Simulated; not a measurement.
# PbNaBr3, r2SCAN: a self-consistent calculation at fixed positions

Program: an electronic-structure code (development build), plane waves with its own PAW datasets. The cell is a known structure type with other elements put in, at an estimated volume. It was generated, and needn't be a real material.

## Input

Lengths are in Å, energies in eV and positions fractional. Keys for the starting density, mixing and convergence are left out.

```yaml
crystal:
  lattice:
    - [5.395937, 0.0, 0.0]
    - [0.0, 5.395937, 0.0]
    - [0.0, 0.0, 5.395937]
  atoms:
    - { symbol: Pb, position: [0.5, 0.5, 0.5] }
    - { symbol: Na, position: [0.0, 0.0, 0.0] }
    - { symbol: Br, position: [0.0, 0.5, 0.5] }
    - { symbol: Br, position: [0.5, 0.0, 0.5] }
    - { symbol: Br, position: [0.5, 0.5, 0.0] }
kpoints:
  mp_grid: { grid: [4, 4, 4], shift: [0.0, 0.0, 0.0] }
magnetization:
  spin_polarized: false
scf:
  occupations: { method: gaussian, width: 0.0979 }
  lower_state_search: "off"
hamiltonian:
  pseudopotentials: { kind: paw }
  xc: r2scan
basis:
  ecutwfc: 500
```

## Result

- Free energy: -21792.4252 eV per cell, -4358.4850 eV per atom (its zero depends on the PAW datasets)
- Energy extrapolated to zero smearing: -21792.4244 eV per cell
- Valence electrons: 44
- k-points at the start of the run: 10
- Spin: not polarised

Electrons near each atom are the smooth valence density's integral over a sphere (radii in Å: Pb 1.40, Na 1.40, Br 1.40). The spheres may overlap, only waves up to 11 Å⁻¹ are summed, and the values aren't ionic charges.

| Atom | Electrons |
|---|---|
| Pb 1 | 12.15 |
| Na 2 | 8.02 |
| Br 3 | 6.22 |
| Br 4 | 6.22 |
| Br 5 | 6.22 |

Long-wave Fourier components of the smooth valence density, as its integral over the cell times exp(-iG·r), in electrons:

| h k l | d, Å | Re | Im |
|---|---|---|---|
| 0 0 1 | 5.396 | -8.76 | 0.00 |
| 0 1 0 | 5.396 | -8.76 | 0.00 |
| 1 0 0 | 5.396 | -8.76 | 0.00 |
| 0 1 1 | 3.816 | 12.1 | 0.00 |
| 0 1 -1 | 3.816 | 12.1 | 0.00 |
| 1 0 1 | 3.816 | 12.1 | 0.00 |
| 1 0 -1 | 3.816 | 12.1 | 0.00 |
| 1 1 0 | 3.816 | 12.1 | 0.00 |
| 1 -1 0 | 3.816 | 12.1 | 0.00 |
| 1 1 1 | 3.115 | 8.21 | 0.00 |
| 1 1 -1 | 3.115 | 8.21 | 0.00 |
| 1 -1 1 | 3.115 | 8.21 | 0.00 |
| 1 -1 -1 | 3.115 | 8.21 | 0.00 |
| 0 0 2 | 2.698 | 20.0 | 0.00 |

This state isn't known to be the ground state.
